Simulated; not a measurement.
# SnCoS4Cu2, PBE: a self-consistent calculation at fixed positions

Program: an electronic-structure code (development build), plane waves with its own PAW datasets. The cell is strained, with displaced atoms. It was generated, and needn't be a real material.

## Input

Lengths are in Å, energies in eV and positions fractional. Keys for the starting density, mixing and convergence are left out.

```yaml
crystal:
  lattice:
    - [-0.046427, 5.309502, 0.037425]
    - [5.19737, -0.046427, 0.024871]
    - [2.550605, 2.594121, -5.30376]
  atoms:
    - { symbol: Sn, position: [0.461797, 0.493394, 0.059609] }
    - { symbol: Co, position: [0.023282, 0.05162, 0.978069] }
    - { symbol: S, position: [0.369635, 0.385067, 0.718211] }
    - { symbol: S, position: [0.630104, 0.102991, 0.223704] }
    - { symbol: S, position: [0.891683, 0.88559, 0.760137] }
    - { symbol: S, position: [0.139034, 0.676076, 0.198477] }
    - { symbol: Cu, position: [0.751502, 0.270004, 0.467834] }
    - { symbol: Cu, position: [0.248089, 0.770154, 0.470267] }
kpoints:
  mp_grid: { grid: [4, 4, 4], shift: [0.0, 0.5, 0.0] }
magnetization:
  spin_polarized: false
scf:
  occupations: { method: fermi_dirac }
  lower_state_search: "off"
hamiltonian:
  pseudopotentials: { kind: paw }
  xc: pbe
basis:
  ecutwfc: 420
```

## Result

- Free energy: -28008.8402 eV per cell, -3501.1050 eV per atom (its zero depends on the PAW datasets)
- Energy extrapolated to zero smearing: -28008.7381 eV per cell
- Valence electrons: 93
- k-points at the start of the run: 32
- Spin: not polarised

Electrons near each atom are the smooth valence density's integral over a sphere (radii in Å: Sn 1.40, Co 1.39, S 1.32, Cu 1.40). The spheres may overlap, only waves up to 11 Å⁻¹ are summed, and the values aren't ionic charges.

| Atom | Electrons |
|---|---|
| Sn 1 | 12.73 |
| Co 2 | 17.22 |
| S 3 | 5.50 |
| S 4 | 5.66 |
| S 5 | 5.40 |
| S 6 | 5.86 |
| Cu 7 | 18.55 |
| Cu 8 | 18.87 |

Long-wave Fourier components of the smooth valence density, as its integral over the cell times exp(-iG·r), in electrons:

| h k l | d, Å | Re | Im |
|---|---|---|---|
| 0 0 1 | 5.334 | -6.59 | -8.39 |
| 1 0 0 | 4.780 | 4.81 | -5.33 |
| 1 0 1 | 4.726 | 5.63 | 2.30 |
| 0 1 0 | 4.690 | 4.85 | -3.93 |
| 0 1 1 | 4.654 | 6.00 | 0.80 |
| 1 -1 0 | 3.747 | -8.45 | 0.28 |
| 1 1 1 | 3.681 | -9.05 | -6.71 |
| 1 -1 -1 | 3.071 | 47.6 | -7.75 |
| 1 -1 1 | 3.062 | 46.1 | 22.1 |
| 1 1 0 | 3.054 | 49.6 | 3.38 |
| 1 1 2 | 3.006 | 49.6 | -8.37 |
| 1 0 -1 | 2.974 | 5.51 | -8.38 |
| 0 1 -1 | 2.948 | 3.89 | -7.10 |
| 1 0 2 | 2.935 | 3.77 | 5.92 |

This state isn't known to be the ground state.
